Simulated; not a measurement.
# VF3, PBE: a self-consistent calculation at fixed positions

Program: an electronic-structure code (development build), plane waves with its own PAW datasets. The cell is a known structure type with other elements put in, at an estimated volume. It was generated, and needn't be a real material.

## Input

Lengths are in Å, energies in eV and positions fractional. Keys for the starting density, mixing and convergence are left out.

```yaml
crystal:
  lattice:
    - [3.80321002, 0.0, 0.0]
    - [0.0, 3.80321002, 0.0]
    - [0.0, 0.0, 3.80321002]
  atoms:
    - { symbol: V, position: [0.0, 0.0, 0.0], spin: 2.0 }
    - { symbol: F, position: [0.5, 0.0, 0.0] }
    - { symbol: F, position: [0.0, 0.5, 0.0] }
    - { symbol: F, position: [0.0, 0.0, 0.5] }
kpoints:
  mp_grid: { grid: [5, 5, 5], shift: [0.0, 0.0, 0.0] }
magnetization:
  spin_polarized: true
scf:
  occupations: { method: gaussian, width: 0.0731 }
hamiltonian:
  pseudopotentials: { kind: paw }
  xc: pbe
basis:
  ecutwfc: 420
```

## Result

- Free energy: -5340.5979 eV per cell, -1335.1495 eV per atom (its zero depends on the PAW datasets)
- Energy extrapolated to zero smearing: -5340.5883 eV per cell
- Valence electrons: 34
- k-points at the start of the run: 10
- Spin: collinear
- Total spin moment of the cell: about 2.0 μB

Electrons near each atom are the smooth valence density's integral over a sphere (radii in Å: V 1.40, F 0.96). The spheres may overlap, only waves up to 11 Å⁻¹ are summed, and the values aren't ionic charges. The spin moments are the program's own, from other spheres that don't overlap.

| Atom | Electrons | Spin moment, μB |
|---|---|---|
| V 1 | 13.24 | 1.49 |
| F 2 | 6.77 | 0.02 |
| F 3 | 6.77 | 0.02 |
| F 4 | 6.77 | 0.02 |

Long-wave Fourier components of the smooth valence density, as the integral over the cell of the density times exp(-iG·r), in electrons:

| h k l | d, Å | Re | Im |
|---|---|---|---|
| 0 0 1 | 3.803 | 15.4 | 0.00 |
| 0 1 0 | 3.803 | 15.4 | 0.00 |
| 1 0 0 | 3.803 | 15.4 | 0.00 |
| 0 1 1 | 2.689 | 2.45 | 0.00 |
| 0 1 -1 | 2.689 | 2.45 | 0.00 |
| 1 0 1 | 2.689 | 2.45 | 0.00 |
| 1 0 -1 | 2.689 | 2.45 | 0.00 |
| 1 1 0 | 2.689 | 2.45 | 0.00 |
| 1 -1 0 | 2.689 | 2.45 | 0.00 |
| 1 1 1 | 2.196 | -6.77 | 0.00 |
| 1 1 -1 | 2.196 | -6.77 | 0.00 |
| 1 -1 1 | 2.196 | -6.77 | 0.00 |
| 1 -1 -1 | 2.196 | -6.77 | 0.00 |
| 0 0 2 | 1.902 | 16.7 | 0.00 |

This state isn't known to be the ground state.
